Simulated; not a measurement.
# Ir8Gd4, RPBE: a self-consistent calculation at fixed positions

Program: an electronic-structure code (development build), plane waves with its own PAW datasets. The cell is a known structure type with other elements put in, at an estimated volume. It was generated, and needn't be a real material.

## Input

Lengths are in Å, energies in eV and positions fractional. Keys for the starting density, mixing and convergence are left out.

```yaml
crystal:
  lattice:
    - [5.403148, 0.0, 0.0]
    - [-2.701574, 4.679265, 0.0]
    - [0.0, 0.0, 8.97782]
  atoms:
    - { symbol: Ir, position: [0.0, 0.0, 0.0] }
    - { symbol: Ir, position: [0.0, 0.0, 0.5] }
    - { symbol: Ir, position: [0.833, 0.666, 0.25] }
    - { symbol: Ir, position: [0.167, 0.833, 0.75] }
    - { symbol: Ir, position: [0.334, 0.167, 0.25] }
    - { symbol: Ir, position: [0.167, 0.334, 0.75] }
    - { symbol: Ir, position: [0.833, 0.167, 0.25] }
    - { symbol: Ir, position: [0.666, 0.833, 0.75] }
    - { symbol: Gd, position: [0.3333, 0.6667, 0.063] }
    - { symbol: Gd, position: [0.6666, 0.3333, 0.563] }
    - { symbol: Gd, position: [0.3333, 0.6667, 0.437] }
    - { symbol: Gd, position: [0.6667, 0.3334, 0.937] }
kpoints:
  mp_grid: { grid: [4, 4, 2], shift: [0.0, 0.0, 0.5] }
magnetization:
  spin_polarized: false
scf:
  occupations: { method: gaussian, width: 0.0247 }
  lower_state_search: "off"
hamiltonian:
  pseudopotentials: { kind: paw }
  xc: rpbe
basis:
  ecutwfc: 420
```

## Result

- Free energy: -132941.4334 eV per cell, -11078.4528 eV per atom (its zero depends on the PAW datasets)
- Energy extrapolated to zero smearing: -132941.4225 eV per cell
- Valence electrons: 208
- k-points at the start of the run: 10
- Spin: not polarised

Electrons near each atom are the smooth valence density's integral over a sphere (radii in Å: Ir 1.40, Gd 1.40). The spheres may overlap, only waves up to 11 Å⁻¹ are summed, and the values aren't ionic charges.

| Atom | Electrons |
|---|---|
| Ir 1 | 15.96 |
| Ir 2 | 15.96 |
| Ir 3 | 15.99 |
| Ir 4 | 15.99 |
| Ir 5 | 15.99 |
| Ir 6 | 15.99 |
| Ir 7 | 15.99 |
| Ir 8 | 15.99 |
| Gd 9 | 15.90 |
| Gd 10 | 15.90 |
| Gd 11 | 15.90 |
| Gd 12 | 15.90 |

Long-wave Fourier components of the smooth valence density, as the integral over the cell of the density times exp(-iG·r), in electrons:

| h k l | d, Å | Re | Im |
|---|---|---|---|
| 0 1 0 | 4.679 | 12.3 | 0.00 |
| 1 0 0 | 4.679 | 12.3 | 0.00 |
| 1 -1 0 | 4.679 | 12.3 | -0.01 |
| 0 0 2 | 4.489 | -14.4 | 0.00 |
| 0 1 1 | 4.149 | -4.51 | 0.00 |
| 0 1 -1 | 4.149 | 4.50 | 0.01 |
| 1 0 1 | 4.149 | 4.51 | 0.00 |
| 1 0 -1 | 4.149 | -4.50 | 0.01 |
| 1 -1 1 | 4.149 | -4.51 | 0.01 |
| 1 -1 -1 | 4.149 | 4.51 | -0.01 |
| 0 1 2 | 3.239 | -4.78 | 0.00 |
| 0 1 -2 | 3.239 | -4.77 | 0.01 |
| 1 0 2 | 3.239 | -4.78 | 0.00 |
| 1 0 -2 | 3.239 | -4.77 | -0.01 |

This state isn't known to be the ground state. Spin polarisation was switched off, and a magnetic state may lie much lower.
